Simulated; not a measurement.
# CoCl3Rb, r2SCAN: a self-consistent calculation at fixed positions

Program: an electronic-structure code (development build), plane waves with its own PAW datasets. The cell is a known structure type with other elements put in, at an estimated volume. It was generated, and needn't be a real material.

## Input

Lengths are in Å, energies in eV and positions fractional. Keys for the starting density, mixing and convergence are left out.

```yaml
crystal:
  lattice:
    - [4.92523438, 0.0, 0.0]
    - [0.0, 4.92523438, 0.0]
    - [0.0, 0.0, 4.92523438]
  atoms:
    - { symbol: Co, position: [0.0, 0.0, 0.0], spin: 3.0 }
    - { symbol: Cl, position: [0.5, 0.0, 0.0] }
    - { symbol: Cl, position: [0.0, 0.5, 0.0] }
    - { symbol: Cl, position: [0.0, 0.0, 0.5] }
    - { symbol: Rb, position: [0.5, 0.5, 0.5] }
kpoints:
  mp_grid: { grid: [4, 4, 4], shift: [0.5, 0.5, 0.5] }
magnetization:
  spin_polarized: true
scf:
  occupations: { method: fermi_dirac }
hamiltonian:
  pseudopotentials: { kind: paw }
  xc: r2scan
basis:
  ecutwfc: 500
```

## Result

- Free energy: -11667.5825 eV per cell, -2333.5165 eV per atom (its zero depends on the PAW datasets)
- Energy extrapolated to zero smearing: -11667.5822 eV per cell
- Valence electrons: 47
- k-points at the start of the run: 32 (the crystal's symmetry wasn't imposed)
- Spin: collinear
- Total spin moment of the cell: about 3.0 μB

Electrons near each atom are the smooth valence density's integral over a sphere (radii in Å: Co 1.39, Cl 1.28, Rb 1.40). The spheres may overlap, only waves up to 11 Å⁻¹ are summed, and the values aren't ionic charges. The spin moments are the program's own, from other spheres that don't overlap.

| Atom | Electrons | Spin moment, μB |
|---|---|---|
| Co 1 | 16.00 | 2.66 |
| Cl 2 | 6.28 | 0.08 |
| Cl 3 | 6.28 | 0.08 |
| Cl 4 | 6.28 | 0.08 |
| Rb 5 | 7.51 | 0.00 |

Long-wave Fourier components of the smooth valence density, as the integral over the cell of the density times exp(-iG·r), in electrons:

| h k l | d, Å | Re | Im |
|---|---|---|---|
| 0 0 1 | 4.925 | 13.8 | 0.00 |
| 0 1 0 | 4.925 | 13.8 | 0.00 |
| 1 0 0 | 4.925 | 13.8 | 0.00 |
| 0 1 1 | 3.483 | 13.9 | 0.00 |
| 0 1 -1 | 3.483 | 13.8 | 0.00 |
| 1 0 1 | 3.483 | 13.9 | 0.00 |
| 1 0 -1 | 3.483 | 13.8 | 0.00 |
| 1 1 0 | 3.483 | 13.9 | 0.00 |
| 1 -1 0 | 3.483 | 13.8 | 0.00 |
| 1 1 1 | 2.844 | -1.56 | 0.00 |
| 1 1 -1 | 2.844 | -1.56 | 0.00 |
| 1 -1 1 | 2.844 | -1.56 | 0.00 |
| 1 -1 -1 | 2.844 | -1.56 | 0.00 |
| 0 0 2 | 2.463 | 21.6 | 0.00 |

This state isn't known to be the ground state.
